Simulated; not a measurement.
# O4Al2Rb2, PBE: a self-consistent calculation at fixed positions

Program: an electronic-structure code (development build), plane waves with its own PAW datasets. The cell matches entry 1541490 of the Crystallography Open Database, at 0.989 times its volume per atom.

## Input

Lengths are in Å, energies in eV and positions fractional. Keys for the starting density, mixing and convergence are left out.

```yaml
crystal:
  lattice:
    - [0.0, 3.940108, 3.940108]
    - [3.940108, 0.0, 3.940108]
    - [3.940108, 3.940108, 0.0]
  atoms:
    - { symbol: O, position: [0.125, 0.125, 0.125] }
    - { symbol: O, position: [0.625, 0.125, 0.125] }
    - { symbol: O, position: [0.125, 0.125, 0.625] }
    - { symbol: O, position: [0.125, 0.625, 0.125] }
    - { symbol: Al, position: [0.0, 0.0, 0.0] }
    - { symbol: Al, position: [0.25, 0.25, 0.25] }
    - { symbol: Rb, position: [0.5, 0.5, 0.5] }
    - { symbol: Rb, position: [0.75, 0.75, 0.75] }
kpoints:
  mp_grid: { grid: [4, 4, 4], shift: [0.0, 0.0, 0.0] }
magnetization:
  spin_polarized: false
scf:
  occupations: { method: fermi_dirac }
  lower_state_search: "off"
hamiltonian:
  pseudopotentials: { kind: paw }
  xc: pbe
basis:
  ecutwfc: 420
```

## Result

- Free energy: -9889.2013 eV per cell, -1236.1502 eV per atom (its zero depends on the PAW datasets)
- Energy extrapolated to zero smearing: -9889.2013 eV per cell
- Valence electrons: 48
- k-points at the start of the run: 8
- Spin: not polarised

Electrons near each atom are the smooth valence density's integral over a sphere (radii in Å: O 0.95, Al 1.40, Rb 1.40). The spheres may overlap, only waves up to 11 Å⁻¹ are summed, and the values aren't ionic charges.

| Atom | Electrons |
|---|---|
| O 1 | 5.87 |
| O 2 | 5.87 |
| O 3 | 5.87 |
| O 4 | 5.87 |
| Al 5 | 5.22 |
| Al 6 | 5.22 |
| Rb 7 | 7.48 |
| Rb 8 | 7.48 |

Long-wave Fourier components of the smooth valence density, as its integral over the cell times exp(-iG·r), in electrons:

| h k l | d, Å | Re | Im |
|---|---|---|---|
| 0 0 1 | 4.550 | 3.03 | -3.03 |
| 0 1 0 | 4.550 | 3.03 | -3.03 |
| 1 0 0 | 4.550 | 3.03 | -3.03 |
| 1 1 1 | 4.550 | 3.03 | 3.03 |
| 0 1 -1 | 2.786 | 8.09 | 0.00 |
| 1 0 -1 | 2.786 | 8.09 | 0.00 |
| 1 1 2 | 2.786 | 8.09 | 0.00 |
| 1 2 1 | 2.786 | 8.09 | 0.00 |
| 1 -1 0 | 2.786 | 8.09 | 0.00 |
| 2 1 1 | 2.786 | 8.09 | 0.00 |
| 0 1 2 | 2.376 | -8.15 | -8.15 |
| 0 2 1 | 2.376 | -8.15 | -8.15 |
| 1 0 2 | 2.376 | -8.15 | -8.15 |
| 1 1 -1 | 2.376 | -8.15 | 8.15 |

This state isn't known to be the ground state.
